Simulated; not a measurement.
# Se4Ir2Ru, PBE: a self-consistent calculation at fixed positions

Program: an electronic-structure code (development build), plane waves with its own PAW datasets. The cell is a slab in vacuum. It was generated, and needn't be a real material.

## Input

Lengths are in Å, energies in eV and positions fractional. Keys for the starting density, mixing and convergence are left out.

```yaml
crystal:
  lattice:
    - [6.458601, 0.0, 0.0]
    - [2.909616, 5.62103, 0.0]
    - [0.0, 0.0, 20.38935365]
  atoms:
    - { symbol: Se, position: [0.072199, 0.624059, 0.54956111] }
    - { symbol: Se, position: [0.649846, 0.507278, 0.50833931] }
    - { symbol: Se, position: [0.216356, 0.038236, 0.46789801] }
    - { symbol: Se, position: [0.72579, 0.98315, 0.42361713] }
    - { symbol: Ir, position: [0.391228, 0.323152, 0.48382075] }
    - { symbol: Ir, position: [0.342082, 0.810652, 0.57638287] }
    - { symbol: Ru, position: [0.869053, 0.065964, 0.53135541] }
kpoints:
  mp_grid: { grid: [3, 3, 1], shift: [0.0, 0.5, 0.0] }
magnetization:
  spin_polarized: false
scf:
  occupations: { method: fermi_dirac }
hamiltonian:
  pseudopotentials: { kind: paw }
  xc: pbe
basis:
  ecutwfc: 420
efield:
  axis: 3
  dipole_correction: true
```

## Result

- Free energy: -51621.2207 eV per cell, -7374.4601 eV per atom (its zero depends on the PAW datasets)
- Energy extrapolated to zero smearing: -51621.0898 eV per cell
- Valence electrons: 114
- k-points at the start of the run: 5
- Spin: not polarised

Electrons near each atom are the smooth valence density's integral over a sphere (radii in Å: Se 1.40, Ir 1.40, Ru 1.40). The spheres may overlap, only waves up to 11 Å⁻¹ are summed, and the values aren't ionic charges.

| Atom | Electrons |
|---|---|
| Se 1 | 15.01 |
| Se 2 | 15.06 |
| Se 3 | 14.92 |
| Se 4 | 14.83 |
| Ir 5 | 15.84 |
| Ir 6 | 15.74 |
| Ru 7 | 15.01 |

Long-wave Fourier components of the smooth valence density, as its integral over the cell times exp(-iG·r), in electrons:

| h k l | d, Å | Re | Im |
|---|---|---|---|
| 0 0 1 | 20.389 | -108 | 4.30 |
| 0 0 2 | 10.195 | 89.8 | -7.70 |
| 0 0 3 | 6.796 | -65.5 | 9.64 |
| 1 0 0 | 5.736 | -4.64 | -5.84 |
| 0 1 0 | 5.621 | 14.9 | 3.60 |
| 1 0 1 | 5.521 | 11.9 | 8.72 |
| 1 0 -1 | 5.521 | -3.41 | 2.38 |
| 1 1 0 | 5.461 | 16.5 | 8.76 |
| 0 1 1 | 5.419 | -21.9 | -9.10 |
| 0 1 -1 | 5.419 | -3.34 | 5.69 |
| 1 1 1 | 5.275 | -10.1 | -0.87 |
| 1 1 -1 | 5.275 | -21.5 | -15.0 |
| 0 0 4 | 5.097 | 40.0 | -10.0 |
| 1 0 2 | 4.999 | -15.5 | -11.1 |

This state isn't known to be the ground state.
